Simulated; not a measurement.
# Mo2Ir6, LDA with spin-orbit coupling: a self-consistent calculation at fixed positions

Program: an electronic-structure code (development build), plane waves with its own PAW datasets. The cell is a known structure type with other elements put in, at an estimated volume. It was generated, and needn't be a real material.

## Input

Lengths are in Å, energies in eV and positions fractional. Keys for the starting density, mixing and convergence are left out.

```yaml
crystal:
  lattice:
    - [2.735895, 4.738704, 0.0]
    - [-2.735895, 4.738704, 0.0]
    - [0.0, 0.0, 4.362589]
  atoms:
    - { symbol: Mo, position: [0.3333, 0.3334, 0.25], spin: 2, spin_axis: [0.0, 0.0, 1.0] }
    - { symbol: Mo, position: [0.6666, 0.6667, 0.75], spin: 2, spin_axis: [0.0, 0.0, 1.0] }
    - { symbol: Ir, position: [0.833, 0.833, 0.25], spin: 1, spin_axis: [0.0, 0.0, 1.0] }
    - { symbol: Ir, position: [0.167, 0.666, 0.75], spin: 1, spin_axis: [0.0, 0.0, 1.0] }
    - { symbol: Ir, position: [0.334, 0.833, 0.25], spin: 1, spin_axis: [0.0, 0.0, 1.0] }
    - { symbol: Ir, position: [0.167, 0.167, 0.75], spin: 1, spin_axis: [0.0, 0.0, 1.0] }
    - { symbol: Ir, position: [0.833, 0.334, 0.25], spin: 1, spin_axis: [0.0, 0.0, 1.0] }
    - { symbol: Ir, position: [0.666, 0.167, 0.75], spin: 1, spin_axis: [0.0, 0.0, 1.0] }
kpoints:
  mp_grid: { grid: [4, 4, 4], shift: [0.0, 0.0, 0.0] }
magnetization:
  noncollinear: true
  spin_orbit: true
scf:
  occupations: { method: fermi_dirac, width: 0.0252 }
hamiltonian:
  pseudopotentials: { kind: paw_fr }
  xc: lda
basis:
  ecutwfc: 420
```

## Result

- Free energy: -79854.8921 eV per cell, -9981.8615 eV per atom (its zero depends on the PAW datasets)
- Energy extrapolated to zero smearing: -79854.8869 eV per cell
- Valence electrons: 130
- k-points at the start of the run: 30
- Spin: spinor wavefunctions, with every site's spin moment under 0.01 μB

Electrons near each atom are the smooth valence density's integral over a sphere (radii in Å: Mo 1.40, Ir 1.40). The spheres may overlap, only waves up to 11 Å⁻¹ are summed, and the values aren't ionic charges.

| Atom | Electrons |
|---|---|
| Mo 1 | 12.96 |
| Mo 2 | 12.96 |
| Ir 3 | 16.30 |
| Ir 4 | 16.30 |
| Ir 5 | 16.30 |
| Ir 6 | 16.30 |
| Ir 7 | 16.30 |
| Ir 8 | 16.30 |

Long-wave Fourier components of the smooth valence density, as its integral over the cell times exp(-iG·r), in electrons:

| h k l | d, Å | Re | Im |
|---|---|---|---|
| 0 1 0 | 4.739 | 2.51 | 0.00 |
| 1 0 0 | 4.739 | 2.51 | 0.00 |
| 1 1 0 | 4.739 | 2.51 | 0.00 |
| 0 1 1 | 3.210 | 4.15 | 0.00 |
| 0 1 -1 | 3.210 | -4.15 | 0.00 |
| 1 0 1 | 3.210 | 4.15 | 0.00 |
| 1 0 -1 | 3.210 | -4.15 | 0.00 |
| 1 1 1 | 3.210 | -4.14 | 0.00 |
| 1 1 -1 | 3.210 | 4.14 | 0.00 |
| 1 -1 0 | 2.736 | -4.15 | 0.01 |
| 1 2 0 | 2.736 | -4.15 | 0.00 |
| 2 1 0 | 2.736 | -4.15 | 0.00 |
| 0 2 0 | 2.369 | -28.0 | 0.00 |
| 2 0 0 | 2.369 | -28.0 | 0.00 |

This state isn't known to be the ground state.
